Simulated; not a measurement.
# Au4In2, PBEsol: a self-consistent calculation at fixed positions

Program: an electronic-structure code (development build), plane waves with its own PAW datasets. The cell is a known structure type with other elements put in, at an estimated volume. It was generated, and needn't be a real material.

## Input

Lengths are in Å, energies in eV and positions fractional. Keys for the starting density, mixing and convergence are left out.

```yaml
crystal:
  lattice:
    - [2.312822, 4.005921, 0.0]
    - [-2.312822, 4.005921, 0.0]
    - [0.0, 0.0, 5.636557]
  atoms:
    - { symbol: Au, position: [0.3333, 0.3334, 0.25] }
    - { symbol: Au, position: [0.6666, 0.6667, 0.75] }
    - { symbol: Au, position: [0.0, 0.0, 0.0] }
    - { symbol: Au, position: [0.0, 0.0, 0.5] }
    - { symbol: In, position: [0.3333, 0.3334, 0.75] }
    - { symbol: In, position: [0.6666, 0.6667, 0.25] }
kpoints:
  mp_grid: { grid: [5, 5, 3], shift: [0.0, 0.0, 0.5] }
magnetization:
  spin_polarized: false
scf:
  occupations: { method: fermi_dirac }
  lower_state_search: "off"
hamiltonian:
  pseudopotentials: { kind: paw }
  xc: pbesol
basis:
  ecutwfc: 420
```

## Result

- Free energy: -63079.5319 eV per cell, -10513.2553 eV per atom (its zero depends on the PAW datasets)
- Energy extrapolated to zero smearing: -63079.4982 eV per cell
- Valence electrons: 102
- k-points at the start of the run: 18
- Spin: not polarised

Electrons near each atom are the smooth valence density's integral over a sphere (radii in Å: Au 1.40, In 1.40). The spheres may overlap, only waves up to 11 Å⁻¹ are summed, and the values aren't ionic charges.

| Atom | Electrons |
|---|---|
| Au 1 | 18.02 |
| Au 2 | 18.02 |
| Au 3 | 17.88 |
| Au 4 | 17.88 |
| In 5 | 11.66 |
| In 6 | 11.66 |

Long-wave Fourier components of the smooth valence density, as its integral over the cell times exp(-iG·r), in electrons:

| h k l | d, Å | Re | Im |
|---|---|---|---|
| 0 1 0 | 4.006 | 5.01 | 0.01 |
| 1 0 0 | 4.006 | 5.01 | -0.01 |
| 1 1 0 | 4.006 | 5.03 | 0.00 |
| 0 1 1 | 3.265 | -7.74 | 0.00 |
| 0 1 -1 | 3.265 | 7.74 | 0.00 |
| 1 0 1 | 3.265 | -7.74 | 0.00 |
| 1 0 -1 | 3.265 | 7.74 | 0.00 |
| 1 1 1 | 3.265 | 7.74 | 0.00 |
| 1 1 -1 | 3.265 | -7.74 | 0.00 |
| 0 0 2 | 2.818 | -14.1 | 0.00 |
| 1 -1 0 | 2.313 | 46.5 | 0.02 |
| 1 2 0 | 2.313 | 46.5 | -0.01 |
| 2 1 0 | 2.313 | 46.5 | 0.01 |
| 0 1 2 | 2.305 | 31.9 | 0.00 |

This state isn't known to be the ground state.
